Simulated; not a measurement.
# ZnPr, r2SCAN: a self-consistent calculation at fixed positions

Program: an electronic-structure code (development build), plane waves with its own PAW datasets. The cell is a known structure type with other elements put in, at an estimated volume. It was generated, and needn't be a real material.

## Input

Lengths are in Å, energies in eV and positions fractional. Keys for the starting density, mixing and convergence are left out.

```yaml
crystal:
  lattice:
    - [3.748218, 0.0, 0.0]
    - [0.0, 3.748218, 0.0]
    - [0.0, 0.0, 3.748218]
  atoms:
    - { symbol: Zn, position: [0.0, 0.0, 0.0] }
    - { symbol: Pr, position: [0.5, 0.5, 0.5] }
kpoints:
  mp_grid: { grid: [5, 5, 5], shift: [0.5, 0.5, 0.5] }
magnetization:
  spin_polarized: false
scf:
  occupations: { method: fermi_dirac }
  lower_state_search: standard
hamiltonian:
  pseudopotentials: { kind: paw }
  xc: r2scan
basis:
  ecutwfc: 500
```

## Result

- Free energy: -10273.5267 eV per cell, -5136.7634 eV per atom (its zero depends on the PAW datasets)
- Energy extrapolated to zero smearing: -10273.3699 eV per cell
- Valence electrons: 25
- k-points at the start of the run: 63 (the crystal's symmetry wasn't imposed)
- Spin: not polarised

Electrons near each atom are the smooth valence density's integral over a sphere (radii in Å: Zn 1.40, Pr 1.40). The spheres may overlap, only waves up to 11 Å⁻¹ are summed, and the values aren't ionic charges.

| Atom | Electrons |
|---|---|
| Zn 1 | 11.21 |
| Pr 2 | 10.36 |

Long-wave Fourier components of the smooth valence density, as its integral over the cell times exp(-iG·r), in electrons:

| h k l | d, Å | Re | Im |
|---|---|---|---|
| 0 0 1 | 3.748 | 2.22 | 0.00 |
| 0 1 0 | 3.748 | 2.22 | 0.00 |
| 1 0 0 | 3.748 | 2.22 | 0.00 |
| 0 1 1 | 2.650 | 12.4 | 0.00 |
| 0 1 -1 | 2.650 | 12.4 | 0.00 |
| 1 0 1 | 2.650 | 12.4 | 0.00 |
| 1 0 -1 | 2.650 | 12.4 | 0.00 |
| 1 1 0 | 2.650 | 12.4 | 0.00 |
| 1 -1 0 | 2.650 | 12.4 | 0.00 |
| 1 1 1 | 2.164 | 3.59 | 0.00 |
| 1 1 -1 | 2.164 | 3.59 | 0.00 |
| 1 -1 1 | 2.164 | 3.59 | 0.00 |
| 1 -1 -1 | 2.164 | 3.59 | 0.00 |
| 0 0 2 | 1.874 | 8.02 | 0.00 |

This state isn't known to be the ground state.
